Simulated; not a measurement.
# Bi2Ni2O6, PBEsol: a self-consistent calculation at fixed positions

Program: an electronic-structure code (development build), plane waves with its own PAW datasets. The cell is a known structure type with other elements put in, at an estimated volume. It was generated, and needn't be a real material.

## Input

Lengths are in Å, energies in eV and positions fractional. Keys for the starting density, mixing and convergence are left out.

```yaml
crystal:
  lattice:
    - [5.63344616, 0.0, 0.0]
    - [-2.81672359, 4.87872113, 0.0]
    - [-2.81672359, 1.62624038, 4.6754782]
  atoms:
    - { symbol: Bi, position: [0.0, 0.0, 0.0] }
    - { symbol: Bi, position: [0.5, 0.5, 0.5] }
    - { symbol: Ni, position: [0.22153, 0.77847, 0.66459] }
    - { symbol: Ni, position: [0.72153, 0.27847, 0.16459] }
    - { symbol: O, position: [0.40139, 0.06401, 0.85957] }
    - { symbol: O, position: [0.93599, 0.47781, 0.85957] }
    - { symbol: O, position: [0.52219, 0.59861, 0.85957] }
    - { symbol: O, position: [0.43599, 0.09861, 0.35957] }
    - { symbol: O, position: [0.02219, 0.56401, 0.35957] }
    - { symbol: O, position: [0.90139, 0.97781, 0.35957] }
kpoints:
  mp_grid: { grid: [4, 4, 4], shift: [0.0, 0.0, 0.5] }
magnetization:
  spin_polarized: false
scf:
  occupations: { method: fermi_dirac, width: 0.1468 }
hamiltonian:
  pseudopotentials: { kind: paw }
  xc: pbesol
basis:
  ecutwfc: 420
```

## Result

- Free energy: -39453.1409 eV per cell, -3945.3141 eV per atom (its zero depends on the PAW datasets)
- Energy extrapolated to zero smearing: -39452.9412 eV per cell
- Valence electrons: 102
- k-points at the start of the run: 10
- Spin: not polarised

Electrons near each atom are the smooth valence density's integral over a sphere (radii in Å: Bi 1.40, Ni 1.38, O 0.95). The spheres may overlap, only waves up to 11 Å⁻¹ are summed, and the values aren't ionic charges.

| Atom | Electrons |
|---|---|
| Bi 1 | 12.61 |
| Bi 2 | 12.61 |
| Ni 3 | 17.82 |
| Ni 4 | 17.82 |
| O 5 | 5.55 |
| O 6 | 5.55 |
| O 7 | 5.55 |
| O 8 | 5.55 |
| O 9 | 5.55 |
| O 10 | 5.55 |

Long-wave Fourier components of the smooth valence density, as the integral over the cell of the density times exp(-iG·r), in electrons:

| h k l | d, Å | Re | Im |
|---|---|---|---|
| 0 1 1 | 4.005 | -14.3 | -17.1 |
| 1 0 -1 | 4.005 | -14.3 | 17.1 |
| 1 -1 0 | 4.005 | -14.3 | -17.1 |
| 0 1 -1 | 2.847 | 30.1 | -11.1 |
| 1 0 1 | 2.847 | 30.1 | 11.1 |
| 1 -1 -2 | 2.847 | 30.1 | -11.1 |
| 1 -2 -1 | 2.817 | 31.2 | 0.00 |
| 1 1 0 | 2.817 | 31.2 | 0.00 |
| 2 -1 -1 | 2.817 | 31.2 | 0.00 |
| 1 1 1 | 2.413 | 8.18 | -6.69 |
| 1 1 -1 | 2.413 | -8.18 | -6.69 |
| 1 -2 0 | 2.413 | 8.18 | -6.69 |
| 1 -2 -2 | 2.413 | -8.18 | -6.69 |
| 2 -1 0 | 2.413 | -8.18 | 6.69 |

This state isn't known to be the ground state. Spin polarisation was switched off, and a magnetic state may lie much lower.
